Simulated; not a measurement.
# PtP2, PBE: a self-consistent calculation at fixed positions

Program: an electronic-structure code (development build), plane waves with its own PAW datasets. The cell is a known structure type with other elements put in, at an estimated volume. It was generated, and needn't be a real material.

## Input

Lengths are in Å, energies in eV and positions fractional. Keys for the starting density, mixing and convergence are left out.

```yaml
crystal:
  lattice:
    - [1.714588, 2.969752, 0.0]
    - [-1.714588, 2.969752, 0.0]
    - [0.0, 0.0, 4.447668]
  atoms:
    - { symbol: Pt, position: [0.0, 0.0, 0.0] }
    - { symbol: P, position: [0.33333, 0.33334, 0.25] }
    - { symbol: P, position: [0.66667, 0.66666, 0.75] }
kpoints:
  mp_grid: { grid: [6, 6, 4], shift: [0.0, 0.0, 0.0] }
magnetization:
  spin_polarized: false
scf:
  occupations: { method: fermi_dirac }
  lower_state_search: "off"
hamiltonian:
  pseudopotentials: { kind: paw }
  xc: pbe
basis:
  ecutwfc: 420
```

## Result

- Free energy: -14033.8244 eV per cell, -4677.9415 eV per atom (its zero depends on the PAW datasets)
- Energy extrapolated to zero smearing: -14033.7993 eV per cell
- Valence electrons: 28
- k-points at the start of the run: 24
- Spin: not polarised

Electrons near each atom are the smooth valence density's integral over a sphere (radii in Å: Pt 1.40, P 1.39). The spheres may overlap, only waves up to 11 Å⁻¹ are summed, and the values aren't ionic charges.

| Atom | Electrons |
|---|---|
| Pt 1 | 17.92 |
| P 2 | 5.08 |
| P 3 | 5.08 |

Long-wave Fourier components of the smooth valence density, as its integral over the cell times exp(-iG·r), in electrons:

| h k l | d, Å | Re | Im |
|---|---|---|---|
| 0 0 1 | 4.448 | 14.0 | 0.00 |
| 0 1 0 | 2.970 | 9.04 | 0.00 |
| 1 0 0 | 2.970 | 9.04 | 0.00 |
| 1 1 0 | 2.970 | 9.04 | 0.00 |
| 0 1 1 | 2.470 | 6.99 | 0.00 |
| 0 1 -1 | 2.470 | 10.5 | 0.00 |
| 1 0 1 | 2.470 | 6.99 | 0.00 |
| 1 0 -1 | 2.470 | 10.5 | 0.00 |
| 1 1 1 | 2.470 | 10.5 | 0.00 |
| 1 1 -1 | 2.470 | 6.99 | 0.00 |
| 0 0 2 | 2.224 | 6.29 | 0.00 |
| 0 1 2 | 1.780 | 5.03 | 0.00 |
| 0 1 -2 | 1.780 | 5.15 | 0.00 |
| 1 0 2 | 1.780 | 5.03 | 0.00 |

This state isn't known to be the ground state.
